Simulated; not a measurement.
# CoO3Ca2, a composed functional: a self-consistent calculation at fixed positions

Program: an electronic-structure code (development build), plane waves with its own PAW datasets. The cell is strained, with displaced atoms. It was generated, and needn't be a real material.

## Input

Lengths are in Å, energies in eV and positions fractional. Keys for the starting density, mixing and convergence are left out.

```yaml
crystal:
  lattice:
    - [2.38553, 2.245522, -0.028335]
    - [2.404024, -2.265135, -0.019588]
    - [1.627703, 0.01437, -10.668576]
  atoms:
    - { symbol: Co, position: [0.707321, 0.713724, 0.487931] }
    - { symbol: O, position: [0.165574, 0.256586, 0.508879] }
    - { symbol: O, position: [0.866024, 0.837506, 0.309477] }
    - { symbol: Ca, position: [0.288706, 0.371773, 0.283058] }
    - { symbol: Ca, position: [0.109113, 0.198646, 0.712759] }
    - { symbol: O, position: [0.730798, 0.668789, 0.65551] }
kpoints:
  mp_grid: { grid: [6, 6, 2], shift: [0.5, 0.5, 0.5] }
magnetization:
  spin_polarized: false
scf:
  occupations: { method: fermi_dirac }
  lower_state_search: "off"
hamiltonian:
  pseudopotentials: { kind: paw }
  xc: { exchange: r2scan, correlation: pbesol }
basis:
  ecutwfc: 500
```

## Result

- Free energy: -10499.0923 eV per cell, -1749.8487 eV per atom (its zero depends on the PAW datasets)
- Energy extrapolated to zero smearing: -10499.0484 eV per cell
- Valence electrons: 55
- k-points at the start of the run: 36
- Spin: not polarised

Electrons near each atom are the smooth valence density's integral over a sphere (radii in Å: Co 1.39, O 0.95, Ca 1.40). The spheres may overlap, only waves up to 11 Å⁻¹ are summed, and the values aren't ionic charges.

| Atom | Electrons |
|---|---|
| Co 1 | 16.83 |
| O 2 | 5.62 |
| O 3 | 5.78 |
| Ca 4 | 8.77 |
| Ca 5 | 8.81 |
| O 6 | 5.80 |

Long-wave Fourier components of the smooth valence density, as its integral over the cell times exp(-iG·r), in electrons:

| h k l | d, Å | Re | Im |
|---|---|---|---|
| 0 0 1 | 10.652 | -32.0 | -1.59 |
| 0 0 2 | 5.326 | -0.06 | -0.13 |
| 0 0 3 | 3.551 | -0.26 | 1.40 |
| 0 1 0 | 3.278 | -5.23 | 6.18 |
| 1 0 0 | 3.249 | 4.83 | 7.15 |
| 0 1 1 | 3.233 | 6.82 | -7.61 |
| 1 0 1 | 3.211 | -2.01 | -7.37 |
| 0 1 -1 | 3.041 | 1.07 | -10.8 |
| 1 0 -1 | 3.014 | 0.79 | -12.5 |
| 0 1 2 | 2.937 | -3.96 | 12.3 |
| 1 0 2 | 2.925 | -5.34 | 11.1 |
| 0 1 -2 | 2.665 | 0.02 | 10.0 |
| 0 0 4 | 2.663 | 19.2 | 1.75 |
| 1 0 -2 | 2.644 | -5.43 | 11.7 |

This state isn't known to be the ground state.
